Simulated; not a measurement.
# Bi4Pr2Au2, PBE: a self-consistent calculation at fixed positions

Program: an electronic-structure code (development build), plane waves with its own PAW datasets. The cell is strained, with displaced atoms. It was generated, and needn't be a real material.

## Input

Lengths are in Å, energies in eV and positions fractional. Keys for the starting density, mixing and convergence are left out.

```yaml
crystal:
  lattice:
    - [4.514646, 0.03997, -0.020852]
    - [0.03997, 4.5875, -0.011589]
    - [-0.044507, -0.024735, 9.70834]
  atoms:
    - { symbol: Bi, position: [0.213768, 0.235959, 0.821414] }
    - { symbol: Bi, position: [0.733607, 0.779497, 0.189788] }
    - { symbol: Pr, position: [0.748376, 0.723516, 0.753971] }
    - { symbol: Pr, position: [0.241128, 0.258616, 0.231179] }
    - { symbol: Bi, position: [0.746828, 0.278164, 0.503457] }
    - { symbol: Bi, position: [0.222634, 0.78754, 0.508189] }
    - { symbol: Au, position: [0.699435, 0.307299, 0.005112] }
    - { symbol: Au, position: [0.227637, 0.749868, 0.988803] }
kpoints:
  mp_grid: { grid: [4, 4, 2], shift: [0.0, 0.0, 0.5] }
magnetization:
  spin_polarized: false
scf:
  occupations: { method: fermi_dirac }
  lower_state_search: "off"
hamiltonian:
  pseudopotentials: { kind: paw }
  xc: pbe
basis:
  ecutwfc: 420
```

## Result

- Free energy: -89756.9903 eV per cell, -11219.6238 eV per atom (its zero depends on the PAW datasets)
- Energy extrapolated to zero smearing: -89756.5707 eV per cell
- Valence electrons: 124
- k-points at the start of the run: 16
- Spin: not polarised

Electrons near each atom are the smooth valence density's integral over a sphere (radii in Å: Bi 1.40, Pr 1.40, Au 1.40). The spheres may overlap, only waves up to 11 Å⁻¹ are summed, and the values aren't ionic charges.

| Atom | Electrons |
|---|---|
| Bi 1 | 13.01 |
| Bi 2 | 12.97 |
| Pr 3 | 10.50 |
| Pr 4 | 10.47 |
| Bi 5 | 12.92 |
| Bi 6 | 12.92 |
| Au 7 | 17.96 |
| Au 8 | 17.95 |

Long-wave Fourier components of the smooth valence density, as its integral over the cell times exp(-iG·r), in electrons:

| h k l | d, Å | Re | Im |
|---|---|---|---|
| 0 0 1 | 9.708 | 21.1 | 1.39 |
| 0 0 2 | 4.854 | 20.5 | -1.10 |
| 0 1 0 | 4.587 | -3.66 | 0.61 |
| 1 0 0 | 4.514 | 0.80 | -0.19 |
| 0 1 -1 | 4.155 | -5.95 | 1.22 |
| 0 1 1 | 4.139 | -3.47 | -2.08 |
| 1 0 -1 | 4.107 | -7.96 | -5.02 |
| 1 0 1 | 4.079 | 1.19 | 0.94 |
| 0 1 -2 | 3.342 | -13.1 | 0.00 |
| 0 1 2 | 3.326 | 4.60 | -0.65 |
| 1 0 -2 | 3.321 | -14.6 | -3.89 |
| 1 0 2 | 3.291 | 11.0 | 1.01 |
| 1 1 0 | 3.246 | 13.0 | -3.72 |
| 0 0 3 | 3.236 | -11.0 | 4.62 |

This state isn't known to be the ground state.
